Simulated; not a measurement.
# Na5SCoO2, PBEsol +U: a self-consistent calculation at fixed positions

Program: an electronic-structure code (development build), plane waves with its own PAW datasets. The cell is a slab in vacuum. It was generated, and needn't be a real material.

## Input

Lengths are in Å, energies in eV and positions fractional. Keys for the starting density, mixing and convergence are left out.

```yaml
crystal:
  lattice:
    - [4.481354, 0.0, 0.0]
    - [-0.030303, 4.545259, 0.0]
    - [0.0, 0.0, 23.01352802]
  atoms:
    - { symbol: Na, position: [0.01267, 0.018044, 0.36934798] }
    - { symbol: S, position: [0.515275, 0.508069, 0.37440036] }
    - { symbol: Na, position: [0.492086, 0.096871, 0.62883639] }
    - { symbol: Na, position: [0.04044, 0.542835, 0.63065202] }
    - { symbol: Na, position: [0.530173, 0.996102, 0.45087439] }
    - { symbol: Na, position: [0.996394, 0.51518, 0.45142102] }
    - { symbol: Co, position: [0.021707, 0.008283, 0.54728358] }
    - { symbol: O, position: [0.978539, 0.036204, 0.6190949] }
    - { symbol: O, position: [0.993427, 0.031659, 0.46425201] }
kpoints:
  mp_grid: { grid: [4, 4, 1], shift: [0.5, 0.5, 0.0] }
magnetization:
  spin_polarized: false
scf:
  occupations: { method: fermi_dirac }
  lower_state_search: "off"
hamiltonian:
  pseudopotentials: { kind: paw }
  xc: pbesol
  hubbard:
    projectors: all-electron-ortho-atomic
    sites: [{ species: Co, l: d, u: 2.59, j: 0.57 }]
efield:
  axis: 3
  dipole_correction: true
  amplitude: -0.045
basis:
  ecutwfc: 420
```

## Result

- Free energy: -14478.1914 eV per cell, -1608.6879 eV per atom (its zero depends on the PAW datasets)
- Energy extrapolated to zero smearing: -14478.0212 eV per cell
- Valence electrons: 80
- k-points at the start of the run: 8
- Spin: not polarised

Electrons near each atom are the smooth valence density's integral over a sphere (radii in Å: Na 1.40, S 1.32, Co 1.39, O 0.95). The spheres may overlap, only waves up to 11 Å⁻¹ are summed, and the values aren't ionic charges.

| Atom | Electrons |
|---|---|
| Na 1 | 8.29 |
| S 2 | 5.15 |
| Na 3 | 8.38 |
| Na 4 | 8.36 |
| Na 5 | 8.50 |
| Na 6 | 8.45 |
| Co 7 | 17.34 |
| O 8 | 5.69 |
| O 9 | 5.59 |

Eigenvalues of the Hubbard occupation matrices (for one spin):

- Co 7 3d: 0.60 0.64 0.73 0.95 0.97

Long-wave Fourier components of the smooth valence density, as its integral over the cell times exp(-iG·r), in electrons:

| h k l | d, Å | Re | Im |
|---|---|---|---|
| 0 0 1 | 23.014 | -65.9 | 4.48 |
| 0 0 2 | 11.507 | 32.2 | -5.46 |
| 0 0 3 | 7.671 | 1.97 | 1.74 |
| 0 0 4 | 5.753 | -19.7 | 5.03 |
| 0 0 5 | 4.603 | 17.0 | -11.4 |
| 0 1 0 | 4.545 | 27.4 | -5.10 |
| 1 0 0 | 4.481 | 28.4 | -1.90 |
| 0 1 1 | 4.459 | -22.1 | 7.36 |
| 0 1 -1 | 4.459 | -26.7 | 0.30 |
| 1 0 1 | 4.399 | -22.9 | 5.51 |
| 1 0 -1 | 4.399 | -27.1 | -2.90 |
| 0 1 2 | 4.227 | 13.4 | -7.52 |
| 0 1 -2 | 4.227 | 20.1 | 5.92 |
| 1 0 2 | 4.176 | 13.0 | -7.36 |

This state isn't known to be the ground state.
